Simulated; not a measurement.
# O, BLYP: a self-consistent calculation at fixed positions

Program: an electronic-structure code (development build), plane waves with its own PAW datasets. The system is an isolated atom, molecule or cluster in a periodic box.

## Input

Lengths are in Å, energies in eV and positions fractional. Keys for the starting density, mixing and convergence are left out.

```yaml
crystal:
  lattice:
    - [9.005959, 0.0, 0.0]
    - [0.0, 8.93344, 0.0]
    - [0.0, 0.0, 8.367674]
  atoms:
    - { symbol: O, position: [0.962745, 0.542, 0.670117] }
kpoints:
  mp_grid: { grid: [1, 1, 1], shift: [0.0, 0.0, 0.0] }
magnetization:
  spin_polarized: false
scf:
  occupations: { method: fermi_dirac, width: 0.0115 }
  lower_state_search: "off"
hamiltonian:
  pseudopotentials: { kind: paw }
  xc: blyp
basis:
  ecutwfc: 420
```

## Result

- Free energy: -562.1362 eV per cell, -562.1362 eV per atom (its zero depends on the PAW datasets)
- Energy extrapolated to zero smearing: -562.1142 eV per cell
- Valence electrons: 6
- k-points at the start of the run: 1
- Spin: not polarised

Electrons near each atom are the smooth valence density's integral over a sphere (radii in Å: O 0.95). The spheres may overlap, only waves up to 11 Å⁻¹ are summed, and the values aren't ionic charges.

| Atom | Electrons |
|---|---|
| O 1 | 4.99 |

Long-wave Fourier components of the smooth valence density, as its integral over the cell times exp(-iG·r), in electrons:

| h k l | d, Å | Re | Im |
|---|---|---|---|
| 1 0 0 | 9.006 | 5.58 | 1.33 |
| 0 1 0 | 8.933 | -5.54 | 1.50 |
| 0 0 1 | 8.368 | -2.74 | 5.00 |
| 1 1 0 | 6.342 | -5.49 | 0.16 |
| 1 -1 0 | 6.342 | -4.83 | -2.62 |
| 1 0 1 | 6.130 | -3.67 | 4.05 |
| 1 0 -1 | 6.130 | -1.45 | -5.27 |
| 0 1 1 | 6.107 | 1.29 | -5.31 |
| 0 1 -1 | 6.107 | 3.78 | 3.93 |
| 1 1 1 | 5.054 | 2.38 | -4.66 |
| 1 1 -1 | 5.054 | 2.65 | 4.51 |
| 1 -1 1 | 5.054 | 4.40 | -2.83 |
| 1 -1 -1 | 5.054 | 0.02 | 5.24 |
| 2 0 0 | 4.503 | 4.52 | 2.28 |

This state isn't known to be the ground state.
